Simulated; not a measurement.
# Hg2Pb4, PBE with spin-orbit coupling: a self-consistent calculation at fixed positions

Program: an electronic-structure code (development build), plane waves with its own PAW datasets. The cell is a known structure type with other elements put in, at an estimated volume. It was generated, and needn't be a real material.

## Input

Lengths are in Å, energies in eV and positions fractional. Keys for the starting density, mixing and convergence are left out.

```yaml
crystal:
  lattice:
    - [-3.463789, 3.463789, 3.048197]
    - [3.463789, -3.463789, 3.048197]
    - [3.463789, 3.463789, -3.048197]
  atoms:
    - { symbol: Hg, position: [0.25, 0.25, 0.0] }
    - { symbol: Hg, position: [0.75, 0.75, 0.0] }
    - { symbol: Pb, position: [0.658, 0.158, 0.816] }
    - { symbol: Pb, position: [0.158, 0.342, 0.5] }
    - { symbol: Pb, position: [0.342, 0.842, 0.184] }
    - { symbol: Pb, position: [0.842, 0.658, 0.5] }
kpoints:
  mp_grid: { grid: [4, 4, 4], shift: [0.0, 0.0, 0.0] }
magnetization:
  noncollinear: true
  spin_orbit: true
scf:
  occupations: { method: fermi_dirac }
hamiltonian:
  pseudopotentials: { kind: paw_fr }
  xc: pbe
basis:
  ecutwfc: 420
```

## Result

- Free energy: -75487.0725 eV per cell, -12581.1787 eV per atom (its zero depends on the PAW datasets)
- Energy extrapolated to zero smearing: -75487.0247 eV per cell
- Valence electrons: 96
- k-points at the start of the run: 13
- Spin: spinor wavefunctions, with every site's spin moment under 0.01 μB

Electrons near each atom are the smooth valence density's integral over a sphere (radii in Å: Hg 1.40, Pb 1.40). The spheres may overlap, only waves up to 11 Å⁻¹ are summed, and the values aren't ionic charges.

| Atom | Electrons |
|---|---|
| Hg 1 | 18.75 |
| Hg 2 | 18.75 |
| Pb 3 | 12.10 |
| Pb 4 | 12.10 |
| Pb 5 | 12.10 |
| Pb 6 | 12.10 |

Long-wave Fourier components of the smooth valence density, as its integral over the cell times exp(-iG·r), in electrons:

| h k l | d, Å | Re | Im |
|---|---|---|---|
| 0 0 1 | 4.899 | 20.2 | 0.00 |
| 1 -1 0 | 4.899 | 20.2 | 0.00 |
| 1 -1 1 | 3.464 | 14.0 | 0.00 |
| 1 -1 -1 | 3.464 | 14.0 | 0.00 |
| 1 1 -1 | 3.048 | 5.07 | 0.00 |
| 0 1 1 | 2.762 | 20.9 | 0.00 |
| 0 1 -2 | 2.762 | -20.9 | 0.00 |
| 1 0 1 | 2.762 | -20.9 | 0.00 |
| 1 0 -2 | 2.762 | 20.9 | 0.00 |
| 1 -2 0 | 2.762 | -20.9 | 0.00 |
| 1 -2 1 | 2.762 | 20.9 | 0.00 |
| 2 -1 0 | 2.762 | 20.9 | 0.00 |
| 2 -1 -1 | 2.762 | -20.9 | 0.00 |
| 0 2 -1 | 2.588 | -29.2 | 0.00 |

This state isn't known to be the ground state.
